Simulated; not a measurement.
# As4W2, PBE: a self-consistent calculation at fixed positions

Program: an electronic-structure code (development build), plane waves with its own PAW datasets. The cell is a known structure type with other elements put in, then strained and with its atoms displaced. It was generated, and needn't be a real material.

## Input

Lengths are in Å, energies in eV and positions fractional. Keys for the starting density, mixing and convergence are left out.

```yaml
crystal:
  lattice:
    - [-3.292253, 3.131351, 2.629413]
    - [3.262957, -3.302605, 2.794471]
    - [3.179145, 3.189497, -2.828534]
  atoms:
    - { symbol: As, position: [0.642877, 0.145519, 0.788304] }
    - { symbol: As, position: [0.152279, 0.345564, 0.507615] }
    - { symbol: As, position: [0.355901, 0.854437, 0.193867] }
    - { symbol: As, position: [0.837867, 0.648974, 0.501843] }
    - { symbol: W, position: [0.27272, 0.261779, 0.015227] }
    - { symbol: W, position: [0.756289, 0.760501, 0.008358] }
kpoints:
  mp_grid: { grid: [5, 5, 4], shift: [0.0, 0.5, 0.5] }
magnetization:
  spin_polarized: false
scf:
  occupations: { method: fermi_dirac }
  lower_state_search: "off"
hamiltonian:
  pseudopotentials: { kind: paw }
  xc: pbe
basis:
  ecutwfc: 420
```

## Result

- Free energy: -40192.7568 eV per cell, -6698.7928 eV per atom (its zero depends on the PAW datasets)
- Energy extrapolated to zero smearing: -40192.6980 eV per cell
- Valence electrons: 88
- k-points at the start of the run: 50
- Spin: not polarised

Electrons near each atom are the smooth valence density's integral over a sphere (radii in Å: As 1.40, W 1.40). The spheres may overlap, only waves up to 11 Å⁻¹ are summed, and the values aren't ionic charges.

| Atom | Electrons |
|---|---|
| As 1 | 13.97 |
| As 2 | 14.05 |
| As 3 | 14.03 |
| As 4 | 14.08 |
| W 5 | 12.45 |
| W 6 | 12.44 |

Long-wave Fourier components of the smooth valence density, as the integral over the cell of the density times exp(-iG·r), in electrons:

| h k l | d, Å | Re | Im |
|---|---|---|---|
| 1 -1 0 | 4.589 | 4.97 | -0.41 |
| 0 0 1 | 4.427 | 2.99 | -0.40 |
| 0 1 -1 | 4.244 | 0.01 | 1.40 |
| 1 0 -1 | 4.170 | -0.53 | -1.51 |
| 0 1 0 | 4.119 | 0.62 | -0.23 |
| 1 0 0 | 3.986 | -2.62 | 0.43 |
| 1 -1 -1 | 3.219 | 2.23 | 0.86 |
| 1 -1 1 | 3.154 | 1.77 | -1.70 |
| 1 1 -1 | 2.708 | 24.3 | 1.62 |
| 1 -2 1 | 2.595 | 29.0 | 0.03 |
| 1 -2 0 | 2.583 | -27.7 | 0.05 |
| 1 0 -2 | 2.547 | 27.1 | -0.90 |
| 0 1 -2 | 2.547 | -26.1 | 1.17 |
| 2 -1 -1 | 2.545 | -28.1 | -0.78 |

This state isn't known to be the ground state.
